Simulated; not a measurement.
# Au2Ag2Te4, PBE: a self-consistent calculation at fixed positions

Program: an electronic-structure code (development build), plane waves with its own PAW datasets. The cell is strained, with displaced atoms. It was generated, and needn't be a real material.

## Input

Lengths are in Å, energies in eV and positions fractional. Keys for the starting density, mixing and convergence are left out.

```yaml
crystal:
  lattice:
    - [5.006698, -0.029392, 0.006608]
    - [-0.025348, 4.570508, -0.059558]
    - [0.014662, -0.100264, 7.083454]
  atoms:
    - { symbol: Au, position: [0.000673, 0.008958, 0.002658] }
    - { symbol: Au, position: [0.999887, 0.010432, 0.492528] }
    - { symbol: Ag, position: [0.499519, 0.500425, 0.991748] }
    - { symbol: Ag, position: [0.493077, 0.500119, 0.495845] }
    - { symbol: Te, position: [0.620782, 0.993708, 0.251511] }
    - { symbol: Te, position: [0.373785, 0.012413, 0.748091] }
    - { symbol: Te, position: [0.109468, 0.491038, 0.258726] }
    - { symbol: Te, position: [0.891059, 0.50269, 0.736965] }
kpoints:
  mp_grid: { grid: [4, 4, 3], shift: [0.0, 0.0, 0.0] }
magnetization:
  spin_polarized: false
scf:
  occupations: { method: tetrahedron }
  lower_state_search: "off"
hamiltonian:
  pseudopotentials: { kind: paw }
  xc: pbe
basis:
  ecutwfc: 420
```

## Result

- Free energy: -69395.8013 eV per cell, -8674.4752 eV per atom (its zero depends on the PAW datasets)
- Valence electrons: 140
- k-points at the start of the run: 26
- Spin: not polarised

Electrons near each atom are the smooth valence density's integral over a sphere (radii in Å: Au 1.40, Ag 1.40, Te 1.40). The spheres may overlap, only waves up to 11 Å⁻¹ are summed, and the values aren't ionic charges.

| Atom | Electrons |
|---|---|
| Au 1 | 18.00 |
| Au 2 | 18.06 |
| Ag 3 | 18.17 |
| Ag 4 | 18.27 |
| Te 5 | 14.26 |
| Te 6 | 14.24 |
| Te 7 | 14.22 |
| Te 8 | 14.19 |

Long-wave Fourier components of the smooth valence density, as its integral over the cell times exp(-iG·r), in electrons:

| h k l | d, Å | Re | Im |
|---|---|---|---|
| 0 0 1 | 7.082 | -2.24 | -0.67 |
| 1 0 0 | 5.006 | 0.73 | -1.15 |
| 0 1 0 | 4.569 | -1.12 | -2.75 |
| 1 0 1 | 4.094 | 0.54 | -0.66 |
| 1 0 -1 | 4.082 | -2.58 | 1.38 |
| 0 1 -1 | 3.888 | 0.90 | 1.47 |
| 0 1 1 | 3.793 | 1.76 | -1.09 |
| 0 0 2 | 3.541 | 12.1 | 2.36 |
| 1 -1 0 | 3.394 | 23.8 | 2.03 |
| 1 1 0 | 3.356 | 21.0 | -1.27 |
| 1 -1 1 | 3.088 | 28.0 | -0.67 |
| 1 1 -1 | 3.054 | -22.7 | -0.08 |
| 1 -1 -1 | 3.034 | -25.4 | -0.32 |
| 1 1 1 | 3.012 | 24.9 | -0.53 |

This state isn't known to be the ground state.
